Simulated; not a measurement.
# Y3Ga3Mg3, HSE06: a self-consistent calculation at fixed positions

Program: an electronic-structure code (development build), plane waves with its own PAW datasets. The cell is strained, with displaced atoms. It was generated, and needn't be a real material.

## Input

Lengths are in Å, energies in eV and positions fractional. Keys for the starting density, mixing and convergence are left out.

```yaml
crystal:
  lattice:
    - [3.633376, 6.299279, -0.015958]
    - [-3.647325, 6.307332, -0.019399]
    - [0.002093, -0.012414, 4.439238]
  atoms:
    - { symbol: "Y", position: [0.562391, 0.427712, 0.516868] }
    - { symbol: "Y", position: [0.441002, 0.999236, 0.46866] }
    - { symbol: "Y", position: [0.00258, 0.577904, 0.490891] }
    - { symbol: Ga, position: [0.339957, 0.333257, 0.998504] }
    - { symbol: Ga, position: [0.660152, 0.663245, 0.983596] }
    - { symbol: Ga, position: [0.980092, 0.012435, 0.501505] }
    - { symbol: Mg, position: [0.244012, 0.752974, 0.992377] }
    - { symbol: Mg, position: [0.744302, 0.008178, 0.989616] }
    - { symbol: Mg, position: [0.989127, 0.249568, 0.994199] }
kpoints:
  mp_grid: { grid: [2, 2, 2], shift: [0, 0, 0] }
magnetization:
  spin_polarized: false
scf:
  occupations: { method: cold, width: 0.0608 }
hamiltonian:
  pseudopotentials: { kind: paw }
  xc: hse06
basis:
  ecutwfc: 420
```

## Result

The hybrid ran on the mesh above. Its free energy and density were then corrected to a 3×3×4 mesh, by adding the change that a PBE run showed between the two meshes.

- Free energy: -28680.7006 eV per cell, -3186.7445 eV per atom (its zero depends on the PAW datasets)
- Valence electrons: 102
- k-points at the start of the run: 8
- Spin: not polarised

Electrons near each atom are the smooth valence density's integral over a sphere (radii in Å: Y 1.40, Ga 1.40, Mg 1.40). The spheres may overlap, only waves up to 11 Å⁻¹ are summed, and the values aren't ionic charges.

| Atom | Electrons |
|---|---|
| Y 1 | 8.81 |
| Y 2 | 8.78 |
| Y 3 | 8.78 |
| Ga 4 | 12.16 |
| Ga 5 | 12.13 |
| Ga 6 | 12.05 |
| Mg 7 | 9.00 |
| Mg 8 | 9.06 |
| Mg 9 | 8.99 |

Long-wave Fourier components of the smooth valence density, as its integral over the cell times exp(-iG·r), in electrons:

| h k l | d, Å | Re | Im |
|---|---|---|---|
| 0 1 0 | 6.311 | 1.88 | -1.21 |
| 1 1 0 | 6.303 | 3.59 | 2.26 |
| 1 0 0 | 6.299 | 0.32 | 2.15 |
| 0 0 1 | 4.439 | 13.5 | 1.48 |
| 1 2 0 | 3.643 | 15.2 | 4.18 |
| 1 -1 0 | 3.640 | 13.9 | 6.84 |
| 1 1 -1 | 3.639 | -6.14 | -3.71 |
| 0 1 -1 | 3.637 | -7.00 | 1.51 |
| 2 1 0 | 3.636 | 17.1 | -4.03 |
| 1 0 -1 | 3.632 | -6.07 | -0.77 |
| 1 0 1 | 3.625 | -9.41 | -0.89 |
| 0 1 1 | 3.625 | -7.78 | -1.52 |
| 1 1 1 | 3.620 | -5.54 | 0.59 |
| 0 2 0 | 3.155 | 4.73 | -2.32 |

This state isn't known to be the ground state.
